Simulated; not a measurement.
# Er2Sc4, PBE +U: a self-consistent calculation at fixed positions

Program: an electronic-structure code (development build), plane waves with its own PAW datasets. The cell is a known structure type with other elements put in, at an estimated volume. It was generated, and needn't be a real material.

## Input

Lengths are in Å, energies in eV and positions fractional. Keys for the starting density, mixing and convergence are left out.

```yaml
crystal:
  lattice:
    - [0.0, 3.932358, 3.932358]
    - [3.932358, 0.0, 3.932358]
    - [3.932358, 3.932358, 0.0]
  atoms:
    - { symbol: Er, position: [0.0, 0.0, 0.0] }
    - { symbol: Er, position: [0.25, 0.25, 0.25] }
    - { symbol: Sc, position: [0.625, 0.625, 0.625] }
    - { symbol: Sc, position: [0.125, 0.625, 0.625] }
    - { symbol: Sc, position: [0.625, 0.625, 0.125] }
    - { symbol: Sc, position: [0.625, 0.125, 0.625] }
kpoints:
  mp_grid: { grid: [4, 4, 4], shift: [0.0, 0.0, 0.0] }
magnetization:
  spin_polarized: false
scf:
  occupations: { method: gaussian, width: 0.1928 }
hamiltonian:
  pseudopotentials: { kind: paw }
  xc: pbe
  hubbard:
    projectors: all-electron-ortho-atomic
    sites: [{ species: Sc, l: d, u_eff: 3.28 }]
basis:
  ecutwfc: 420
```

## Result

- Free energy: -32700.6348 eV per cell, -5450.1058 eV per atom (its zero depends on the PAW datasets)
- Energy extrapolated to zero smearing: -32700.3486 eV per cell
- Valence electrons: 88
- k-points at the start of the run: 8
- Spin: not polarised

Electrons near each atom are the smooth valence density's integral over a sphere (radii in Å: Er 1.40, Sc 1.40). The spheres may overlap, only waves up to 11 Å⁻¹ are summed, and the values aren't ionic charges.

| Atom | Electrons |
|---|---|
| Er 1 | 20.24 |
| Er 2 | 20.24 |
| Sc 3 | 9.91 |
| Sc 4 | 9.91 |
| Sc 5 | 9.91 |
| Sc 6 | 9.91 |

Eigenvalues of the Hubbard occupation matrices (for one spin):

- Sc 3 3d: 0.12 0.12 0.22 0.22 0.31
- Sc 4 3d: 0.12 0.12 0.22 0.22 0.31
- Sc 5 3d: 0.12 0.12 0.22 0.22 0.31
- Sc 6 3d: 0.12 0.12 0.22 0.22 0.31

Long-wave Fourier components of the smooth valence density, as its integral over the cell times exp(-iG·r), in electrons:

| h k l | d, Å | Re | Im |
|---|---|---|---|
| 0 0 1 | 4.541 | 6.10 | -6.10 |
| 0 1 0 | 4.541 | 6.10 | -6.10 |
| 1 0 0 | 4.541 | 6.10 | -6.10 |
| 1 1 1 | 4.541 | 6.10 | 6.10 |
| 0 1 -1 | 2.781 | 27.8 | 0.00 |
| 1 0 -1 | 2.781 | 27.8 | 0.00 |
| 1 1 2 | 2.781 | 27.8 | 0.00 |
| 1 2 1 | 2.781 | 27.8 | 0.00 |
| 1 -1 0 | 2.781 | 27.8 | 0.00 |
| 2 1 1 | 2.781 | 27.8 | 0.00 |
| 0 1 2 | 2.371 | 19.2 | 19.2 |
| 0 2 1 | 2.371 | 19.2 | 19.2 |
| 1 0 2 | 2.371 | 19.2 | 19.2 |
| 1 1 -1 | 2.371 | 19.2 | -19.2 |

This state isn't known to be the ground state.
